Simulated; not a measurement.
# Al2Ti2Cu4, PBE: a self-consistent calculation at fixed positions

Program: an electronic-structure code (development build), plane waves with its own PAW datasets. The cell is strained, with displaced atoms. It was generated, and needn't be a real material.

## Input

Lengths are in Å, energies in eV and positions fractional. Keys for the starting density, mixing and convergence are left out.

```yaml
crystal:
  lattice:
    - [-6.109208, 3.197253, 3.098347]
    - [3.12407, 0.031447, 3.205833]
    - [3.04532, 3.068487, 0.110198]
  atoms:
    - { symbol: Al, position: [0.002962, 0.991231, 0.002669] }
    - { symbol: Al, position: [0.495545, 0.501062, 0.512814] }
    - { symbol: Ti, position: [0.249039, 0.77903, 0.722682] }
    - { symbol: Ti, position: [0.760465, 0.24809, 0.247736] }
    - { symbol: Cu, position: [0.12441, 0.380739, 0.355323] }
    - { symbol: Cu, position: [0.625865, 0.869704, 0.883238] }
    - { symbol: Cu, position: [0.372688, 0.10965, 0.144027] }
    - { symbol: Cu, position: [0.877801, 0.627349, 0.63376] }
kpoints:
  mp_grid: { grid: [3, 5, 5], shift: [0.5, 0.0, 0.5] }
magnetization:
  spin_polarized: false
scf:
  occupations: { method: fermi_dirac }
  lower_state_search: "off"
hamiltonian:
  pseudopotentials: { kind: paw }
  xc: pbe
basis:
  ecutwfc: 420
```

## Result

- Free energy: -32577.0463 eV per cell, -4072.1308 eV per atom (its zero depends on the PAW datasets)
- Energy extrapolated to zero smearing: -32576.9815 eV per cell
- Valence electrons: 106
- k-points at the start of the run: 38
- Spin: not polarised

Electrons near each atom are the smooth valence density's integral over a sphere (radii in Å: Al 1.40, Ti 1.40, Cu 1.40). The spheres may overlap, only waves up to 11 Å⁻¹ are summed, and the values aren't ionic charges.

| Atom | Electrons |
|---|---|
| Al 1 | 2.12 |
| Al 2 | 2.07 |
| Ti 3 | 10.80 |
| Ti 4 | 10.76 |
| Cu 5 | 18.71 |
| Cu 6 | 18.65 |
| Cu 7 | 18.69 |
| Cu 8 | 18.70 |

Long-wave Fourier components of the smooth valence density, as the integral over the cell of the density times exp(-iG·r), in electrons:

| h k l | d, Å | Re | Im |
|---|---|---|---|
| 1 0 0 | 7.205 | 1.30 | -0.43 |
| 0 1 0 | 3.787 | 2.10 | 2.02 |
| 1 -1 -1 | 3.742 | -2.13 | 0.81 |
| 0 0 1 | 3.668 | -0.07 | -2.60 |
| 0 1 1 | 3.648 | -17.3 | -0.20 |
| 2 0 0 | 3.603 | -14.5 | 1.00 |
| 1 -1 0 | 3.602 | -15.8 | -0.93 |
| 1 0 -1 | 3.481 | -10.5 | 2.14 |
| 1 1 0 | 3.148 | -43.2 | -2.83 |
| 1 0 1 | 3.091 | -42.9 | 2.49 |
| 2 -1 -1 | 3.068 | -43.1 | -1.18 |
| 1 1 1 | 2.919 | -2.30 | 0.42 |
| 2 -1 0 | 2.852 | -2.76 | 1.21 |
| 2 0 -1 | 2.782 | 0.43 | -3.08 |

This state isn't known to be the ground state.
